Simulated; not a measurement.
# S6PdTa2, a composed functional: a self-consistent calculation at fixed positions

Program: an electronic-structure code (development build), plane waves with its own PAW datasets. The cell is strained, with displaced atoms. It was generated, and needn't be a real material.

## Input

Lengths are in Å, energies in eV and positions fractional. Keys for the starting density, mixing and convergence are left out.

```yaml
crystal:
  lattice:
    - [0.000143, 3.308761, -4.6e-05]
    - [5.960017, -1.654123, 1.0e-05]
    - [-1.590297, 1.654439, -9.088207]
  atoms:
    - { symbol: S, position: [0.010251, 0.784339, 0.758776] }
    - { symbol: S, position: [0.998531, 0.211581, 0.241792] }
    - { symbol: Pd, position: [0.006192, 0.997559, 0.991068] }
    - { symbol: S, position: [0.789843, 0.69231, 0.121702] }
    - { symbol: S, position: [0.231769, 0.315302, 0.875307] }
    - { symbol: Ta, position: [0.330566, 0.914355, 0.285527] }
    - { symbol: Ta, position: [0.687581, 0.075782, 0.711197] }
    - { symbol: S, position: [0.342895, 0.237611, 0.542656] }
    - { symbol: S, position: [0.684785, 0.792367, 0.465691] }
kpoints:
  mp_grid: { grid: [6, 3, 2], shift: [0.0, 0.5, 0.0] }
magnetization:
  spin_polarized: false
scf:
  occupations: { method: gaussian, width: 0.0685 }
  lower_state_search: "off"
hamiltonian:
  pseudopotentials: { kind: paw }
  xc:
    exchange: { pbe: { weight: 1.0, kappa: 0.601, mu: 0.2416 } }
    correlation: pbe
total_charge: 1
basis:
  ecutwfc: 420
```

## Result

- Free energy: -32330.2060 eV per cell, -3592.2451 eV per atom (its zero depends on the PAW datasets)
- Energy extrapolated to zero smearing: -32330.2017 eV per cell
- Valence electrons: 79
- k-points at the start of the run: 20
- Spin: not polarised

Electrons near each atom are the smooth valence density's integral over a sphere (radii in Å: S 1.32, Pd 1.40, Ta 1.40). The spheres may overlap, only waves up to 11 Å⁻¹ are summed, and the values aren't ionic charges.

| Atom | Electrons |
|---|---|
| S 1 | 5.37 |
| S 2 | 5.28 |
| Pd 3 | 17.43 |
| S 4 | 5.39 |
| S 5 | 5.34 |
| Ta 6 | 11.12 |
| Ta 7 | 11.13 |
| S 8 | 5.19 |
| S 9 | 5.29 |

Long-wave Fourier components of the smooth valence density, as its integral over the cell times exp(-iG·r), in electrons:

| h k l | d, Å | Re | Im |
|---|---|---|---|
| 0 0 1 | 9.088 | 9.31 | 1.25 |
| 0 1 0 | 5.871 | 34.3 | 0.75 |
| 0 1 -1 | 5.371 | -1.24 | -0.25 |
| 0 1 1 | 4.584 | 15.3 | 1.06 |
| 0 0 2 | 4.544 | -2.64 | 0.94 |
| 0 1 -2 | 3.937 | 0.92 | -1.33 |
| 0 1 2 | 3.327 | -0.39 | 1.09 |
| 1 0 0 | 3.162 | 10.1 | -0.08 |
| 1 -1 1 | 3.162 | 10.3 | 0.17 |
| 1 0 1 | 3.112 | 10.2 | 0.00 |
| 1 -1 0 | 3.112 | 11.0 | 0.11 |
| 0 0 3 | 3.029 | 11.6 | 2.41 |
| 0 2 -1 | 2.946 | 5.11 | -1.50 |
| 0 2 0 | 2.935 | 5.56 | 1.71 |

This state isn't known to be the ground state.
